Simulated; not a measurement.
# Al6Ni4La2, a composed functional: a self-consistent calculation at fixed positions

Program: an electronic-structure code (development build), plane waves with its own PAW datasets. The cell matches entry 2100793 of the Crystallography Open Database, at 1.022 times its volume per atom.

## Input

Lengths are in Å, energies in eV and positions fractional. Keys for the starting density, mixing and convergence are left out.

```yaml
crystal:
  lattice:
    - [5.12438136, 3.94617159, 0.0]
    - [5.12438136, -3.94617159, 0.0]
    - [0.0, 0.0, -5.17566044]
  atoms:
    - { symbol: Al, position: [0.4758, 0.9178, 0.75] }
    - { symbol: Al, position: [0.5242, 0.0822, 0.25] }
    - { symbol: Al, position: [0.9178, 0.4758, 0.25] }
    - { symbol: Al, position: [0.0822, 0.5242, 0.75] }
    - { symbol: Ni, position: [0.2003, 0.2003, 0.0] }
    - { symbol: Ni, position: [0.7997, 0.7997, 0.5] }
    - { symbol: Ni, position: [0.7997, 0.7997, 0.0] }
    - { symbol: Ni, position: [0.2003, 0.2003, 0.5] }
    - { symbol: Al, position: [0.0601, 0.9399, 0.75] }
    - { symbol: Al, position: [0.9399, 0.0601, 0.25] }
    - { symbol: La, position: [0.6538, 0.3462, 0.75] }
    - { symbol: La, position: [0.3462, 0.6538, 0.25] }
kpoints:
  mp_grid: { grid: [3, 3, 4], shift: [0.0, 0.0, 0.0] }
magnetization:
  spin_polarized: false
scf:
  occupations: { method: fermi_dirac, width: 0.0106 }
  lower_state_search: "off"
hamiltonian:
  pseudopotentials: { kind: paw }
  xc: { exchange: r2scan, correlation: pbe }
basis:
  ecutwfc: 500
```

## Result

- Free energy: -39156.3083 eV per cell, -3263.0257 eV per atom (its zero depends on the PAW datasets)
- Energy extrapolated to zero smearing: -39156.3070 eV per cell
- Valence electrons: 112
- k-points at the start of the run: 12
- Spin: not polarised

Electrons near each atom are the smooth valence density's integral over a sphere (radii in Å: Al 1.40, Ni 1.38, La 1.40). The spheres may overlap, only waves up to 11 Å⁻¹ are summed, and the values aren't ionic charges.

| Atom | Electrons |
|---|---|
| Al 1 | 2.30 |
| Al 2 | 2.30 |
| Al 3 | 2.30 |
| Al 4 | 2.30 |
| Ni 5 | 17.91 |
| Ni 6 | 17.91 |
| Ni 7 | 17.91 |
| Ni 8 | 17.91 |
| Al 9 | 2.39 |
| Al 10 | 2.39 |
| La 11 | 8.18 |
| La 12 | 8.18 |

Long-wave Fourier components of the smooth valence density, as the integral over the cell of the density times exp(-iG·r), in electrons:

| h k l | d, Å | Re | Im |
|---|---|---|---|
| 0 1 0 | 6.253 | 14.6 | 0.00 |
| 1 0 0 | 6.253 | 14.6 | 0.00 |
| 1 1 0 | 5.124 | -40.0 | 0.00 |
| 0 1 1 | 3.987 | 7.20 | 0.00 |
| 0 1 -1 | 3.987 | -7.20 | 0.00 |
| 1 0 1 | 3.987 | -7.20 | 0.00 |
| 1 0 -1 | 3.987 | 7.20 | 0.00 |
| 1 -1 0 | 3.946 | 54.1 | 0.00 |
| 1 -1 1 | 3.138 | 7.82 | 0.00 |
| 1 -1 -1 | 3.138 | -7.82 | 0.00 |
| 1 2 0 | 3.135 | -48.1 | 0.00 |
| 2 1 0 | 3.135 | -48.1 | 0.00 |
| 0 2 0 | 3.127 | -45.7 | 0.00 |
| 2 0 0 | 3.127 | -45.7 | 0.00 |

This state isn't known to be the ground state. Spin polarisation was switched off, and a magnetic state may lie much lower.
